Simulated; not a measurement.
# Al2HgSe4, PBE: a self-consistent calculation at fixed positions

Program: an electronic-structure code (development build), plane waves with its own PAW datasets. The cell is strained, with displaced atoms. It was generated, and needn't be a real material.

## Input

Lengths are in Å, energies in eV and positions fractional. Keys for the starting density, mixing and convergence are left out.

```yaml
crystal:
  lattice:
    - [-0.031764, 5.627916, -0.070036]
    - [5.663419, -0.031764, -0.01185]
    - [2.826976, 2.863964, -5.403086]
  atoms:
    - { symbol: Al, position: [0.767918, 0.263826, 0.481887] }
    - { symbol: Hg, position: [0.004948, 0.000199, 0.019962] }
    - { symbol: Se, position: [0.402835, 0.404363, 0.71836] }
    - { symbol: Se, position: [0.578821, 0.117823, 0.287168] }
    - { symbol: Se, position: [0.866593, 0.870966, 0.725549] }
    - { symbol: Se, position: [0.134762, 0.612782, 0.279558] }
    - { symbol: Al, position: [0.483486, 0.49439, 0.008274] }
kpoints:
  mp_grid: { grid: [4, 4, 4], shift: [0.0, 0.5, 0.5] }
magnetization:
  spin_polarized: false
scf:
  occupations: { method: fermi_dirac }
  lower_state_search: "off"
hamiltonian:
  pseudopotentials: { kind: paw }
  xc: pbe
basis:
  ecutwfc: 420
```

## Result

- Free energy: -36769.1725 eV per cell, -5252.7389 eV per atom (its zero depends on the PAW datasets)
- Energy extrapolated to zero smearing: -36769.1725 eV per cell
- Valence electrons: 90
- k-points at the start of the run: 32
- Spin: not polarised

Electrons near each atom are the smooth valence density's integral over a sphere (radii in Å: Al 1.40, Hg 1.40, Se 1.40). The spheres may overlap, only waves up to 11 Å⁻¹ are summed, and the values aren't ionic charges.

| Atom | Electrons |
|---|---|
| Al 1 | 2.40 |
| Hg 2 | 18.69 |
| Se 3 | 15.19 |
| Se 4 | 15.16 |
| Se 5 | 15.13 |
| Se 6 | 15.25 |
| Al 7 | 2.27 |

Long-wave Fourier components of the smooth valence density, as its integral over the cell times exp(-iG·r), in electrons:

| h k l | d, Å | Re | Im |
|---|---|---|---|
| 0 0 1 | 5.361 | 6.08 | -2.12 |
| 1 0 1 | 5.034 | 10.6 | -2.96 |
| 0 1 1 | 5.017 | 12.7 | -1.37 |
| 0 1 0 | 4.998 | 12.7 | 0.28 |
| 1 0 0 | 4.932 | 10.1 | -0.54 |
| 1 -1 0 | 4.014 | 15.5 | -1.21 |
| 1 1 1 | 3.969 | 15.0 | -3.93 |
| 1 -1 1 | 3.236 | 13.4 | 42.7 |
| 1 1 2 | 3.222 | 13.2 | -47.7 |
| 1 -1 -1 | 3.191 | 16.4 | -42.6 |
| 1 1 0 | 3.159 | 13.3 | 43.3 |
| 1 0 2 | 3.051 | 15.5 | -2.57 |
| 0 1 2 | 3.028 | 14.3 | -3.55 |
| 0 1 -1 | 3.016 | 14.4 | 3.34 |

This state isn't known to be the ground state.
